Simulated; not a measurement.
# Rh2Ge2Nd, a composed functional: a self-consistent calculation at fixed positions

Program: an electronic-structure code (development build), plane waves with its own PAW datasets. The cell is a known structure type with other elements put in, at an estimated volume. It was generated, and needn't be a real material.

## Input

Lengths are in Å, energies in eV and positions fractional. Keys for the starting density, mixing and convergence are left out.

```yaml
crystal:
  lattice:
    - [0.0, 4.289464, 0.0]
    - [4.289464, 0.0, 0.0]
    - [2.144732, 2.144732, -4.987609]
  atoms:
    - { symbol: Rh, position: [0.75, 0.25, 0.5] }
    - { symbol: Rh, position: [0.25, 0.75, 0.5] }
    - { symbol: Ge, position: [0.38, 0.38, 0.24] }
    - { symbol: Ge, position: [0.62, 0.62, 0.76] }
    - { symbol: Nd, position: [0.0, 0.0, 0.0] }
kpoints:
  mp_grid: { grid: [5, 5, 4], shift: [0.5, 0.5, 0.5] }
magnetization:
  spin_polarized: false
scf:
  occupations: { method: fermi_dirac }
  lower_state_search: "off"
hamiltonian:
  pseudopotentials: { kind: paw }
  xc: { exchange: { rpbe: 0.4, slater: 0.6 }, correlation: pbe }
basis:
  ecutwfc: 420
```

## Result

- Free energy: -28243.7380 eV per cell, -5648.7476 eV per atom (its zero depends on the PAW datasets)
- Energy extrapolated to zero smearing: -28243.4008 eV per cell
- Valence electrons: 76
- k-points at the start of the run: 30
- Spin: not polarised

Electrons near each atom are the smooth valence density's integral over a sphere (radii in Å: Rh 1.40, Ge 1.40, Nd 1.40). The spheres may overlap, only waves up to 11 Å⁻¹ are summed, and the values aren't ionic charges.

| Atom | Electrons |
|---|---|
| Rh 1 | 16.37 |
| Rh 2 | 16.37 |
| Ge 3 | 13.34 |
| Ge 4 | 13.34 |
| Nd 5 | 11.46 |

Long-wave Fourier components of the smooth valence density, as its integral over the cell times exp(-iG·r), in electrons:

| h k l | d, Å | Re | Im |
|---|---|---|---|
| 0 0 1 | 4.988 | -16.7 | 0.00 |
| 0 1 0 | 3.941 | -7.42 | 0.00 |
| 0 1 1 | 3.941 | -7.42 | 0.00 |
| 1 0 0 | 3.941 | -7.42 | 0.00 |
| 1 0 1 | 3.941 | -7.42 | 0.00 |
| 1 1 1 | 3.033 | 4.38 | 0.00 |
| 1 -1 0 | 3.033 | 4.38 | 0.00 |
| 0 1 2 | 2.628 | 16.7 | 0.00 |
| 0 1 -1 | 2.628 | 16.7 | 0.00 |
| 1 0 2 | 2.628 | 16.7 | 0.00 |
| 1 0 -1 | 2.628 | 16.7 | 0.00 |
| 1 1 0 | 2.591 | 24.9 | 0.00 |
| 1 1 2 | 2.591 | 24.9 | 0.00 |
| 1 -1 1 | 2.591 | 24.9 | 0.00 |

This state isn't known to be the ground state.
